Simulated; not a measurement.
# Ba2O6MnW, PBE +U: a self-consistent calculation at fixed positions

Program: an electronic-structure code (development build), plane waves with its own PAW datasets. The cell is strained, with displaced atoms. It was generated, and needn't be a real material.

## Input

Lengths are in Å, energies in eV and positions fractional. Keys for the starting density, mixing and convergence are left out.

```yaml
crystal:
  lattice:
    - [-0.022902, 3.936537, 4.030602]
    - [4.04046, -0.098974, 4.106673]
    - [3.911545, 3.883693, 0.029941]
  atoms:
    - { symbol: Ba, position: [0.252939, 0.2409, 0.256578] }
    - { symbol: Ba, position: [0.772569, 0.738176, 0.748046] }
    - { symbol: O, position: [0.760332, 0.235038, 0.244609] }
    - { symbol: O, position: [0.223523, 0.758123, 0.287478] }
    - { symbol: O, position: [0.252495, 0.736831, 0.779066] }
    - { symbol: O, position: [0.719607, 0.263641, 0.762677] }
    - { symbol: O, position: [0.231868, 0.268489, 0.724626] }
    - { symbol: O, position: [0.750356, 0.757283, 0.251754] }
    - { symbol: Mn, position: [0.010707, 0.984989, 0.998693] }
    - { symbol: W, position: [0.484853, 0.503447, 0.501215] }
kpoints:
  mp_grid: { grid: [4, 4, 4], shift: [0.5, 0.5, 0.5] }
magnetization:
  spin_polarized: true
scf:
  occupations: { method: fermi_dirac }
hamiltonian:
  pseudopotentials: { kind: paw }
  xc: pbe
  hubbard:
    projectors: all-electron-ortho-atomic
    sites:
      - { species: Mn, l: d, u: 5.9, j: 0.84 }
      - { species: W, l: d, u: 1.98, j: 0.46 }
basis:
  ecutwfc: 420
```

## Result

- Free energy: -29591.7495 eV per cell, -2959.1749 eV per atom (its zero depends on the PAW datasets)
- Energy extrapolated to zero smearing: -29591.7264 eV per cell
- Valence electrons: 85
- k-points at the start of the run: 32
- Spin: collinear
- Total spin moment of the cell: about 4.7 μB

Electrons near each atom are the smooth valence density's integral over a sphere (radii in Å: Ba 1.40, O 0.95, Mn 1.40, W 1.40). The spheres may overlap, only waves up to 11 Å⁻¹ are summed, and the values aren't ionic charges. The spin moments are the program's own, from other spheres that don't overlap.

| Atom | Electrons | Spin moment, μB |
|---|---|---|
| Ba 1 | 7.46 | 0.00 |
| Ba 2 | 7.47 | 0.00 |
| O 3 | 5.70 | 0.01 |
| O 4 | 5.80 | 0.02 |
| O 5 | 5.76 | 0.01 |
| O 6 | 5.73 | 0.03 |
| O 7 | 5.74 | 0.02 |
| O 8 | 5.71 | 0.02 |
| Mn 9 | 15.13 | 3.73 |
| W 10 | 12.93 | 0.05 |

Long-wave Fourier components of the smooth valence density, as the integral over the cell of the density times exp(-iG·r), in electrons:

| h k l | d, Å | Re | Im |
|---|---|---|---|
| 0 1 0 | 4.736 | 1.63 | 1.43 |
| 1 0 0 | 4.619 | 3.89 | -1.77 |
| 1 1 1 | 4.580 | 3.42 | -0.09 |
| 0 0 1 | 4.536 | 1.50 | 0.16 |
| 1 1 0 | 4.052 | 20.8 | 3.08 |
| 0 1 1 | 3.984 | 20.5 | -2.14 |
| 1 0 1 | 3.957 | 20.6 | 1.02 |
| 1 2 1 | 2.879 | 14.3 | 0.57 |
| 1 -1 0 | 2.863 | 14.3 | -1.57 |
| 0 1 -1 | 2.847 | 14.2 | 3.26 |
| 2 1 1 | 2.816 | 14.0 | -2.52 |
| 1 0 -1 | 2.805 | 13.4 | 2.26 |
| 1 1 2 | 2.756 | 13.8 | 4.16 |
| 1 2 0 | 2.469 | 3.09 | 0.77 |

This state isn't known to be the ground state.
